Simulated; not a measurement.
# H3Br3, PBE: a self-consistent calculation at fixed positions

Program: an electronic-structure code (development build), plane waves with its own PAW datasets. The cell is a slab in vacuum. It was generated, and needn't be a real material.

## Input

Lengths are in Å, energies in eV and positions fractional. Keys for the starting density, mixing and convergence are left out.

```yaml
crystal:
  lattice:
    - [3.913462, 0.0, 0.0]
    - [-1.777079, -3.681987, 0.0]
    - [0.0, 0.0, 24.40876825]
  atoms:
    - { symbol: H, position: [0.933744, 0.121536, 0.32436987] }
    - { symbol: H, position: [0.58778, 0.42597, 0.46775065] }
    - { symbol: H, position: [0.273897, 0.787969, 0.60156688] }
    - { symbol: Br, position: [0.236971, 0.767024, 0.39802163] }
    - { symbol: Br, position: [0.918338, 0.082527, 0.53502939] }
    - { symbol: Br, position: [0.58564, 0.437279, 0.67563013] }
kpoints:
  mp_grid: { grid: [5, 5, 1], shift: [0.0, 0.0, 0.0] }
magnetization:
  spin_polarized: false
scf:
  occupations: { method: fermi_dirac }
hamiltonian:
  pseudopotentials: { kind: paw }
  xc: pbe
basis:
  ecutwfc: 420
efield:
  axis: 3
  dipole_correction: true
```

## Result

- Free energy: -8389.0361 eV per cell, -1398.1727 eV per atom (its zero depends on the PAW datasets)
- Energy extrapolated to zero smearing: -8388.9523 eV per cell
- Valence electrons: 24
- k-points at the start of the run: 13
- Spin: not polarised

Electrons near each atom are the smooth valence density's integral over a sphere (radii in Å: H 0.66, Br 1.40). The spheres may overlap, only waves up to 11 Å⁻¹ are summed, and the values aren't ionic charges.

| Atom | Electrons |
|---|---|
| H 1 | 0.37 |
| H 2 | 0.34 |
| H 3 | 0.33 |
| Br 4 | 5.74 |
| Br 5 | 5.76 |
| Br 6 | 5.73 |

Long-wave Fourier components of the smooth valence density, as its integral over the cell times exp(-iG·r), in electrons:

| h k l | d, Å | Re | Im |
|---|---|---|---|
| 0 0 1 | 24.409 | -17.6 | 3.07 |
| 0 0 2 | 12.204 | 4.53 | -1.54 |
| 0 0 3 | 8.136 | 3.81 | -2.62 |
| 0 0 4 | 6.102 | -3.18 | 3.44 |
| 0 0 5 | 4.882 | -1.03 | 1.22 |
| 0 0 6 | 4.068 | 2.22 | -7.08 |
| 0 1 0 | 3.682 | 0.26 | 0.31 |
| 0 1 1 | 3.641 | 1.42 | -3.32 |
| 0 1 -1 | 3.641 | -4.91 | 2.29 |
| 0 1 2 | 3.525 | -0.12 | 2.10 |
| 0 1 -2 | 3.525 | 8.58 | -1.36 |
| 1 0 0 | 3.524 | 0.31 | 0.04 |
| 1 0 1 | 3.488 | -5.11 | -2.33 |
| 1 0 -1 | 3.488 | 1.93 | 2.97 |

This state isn't known to be the ground state.
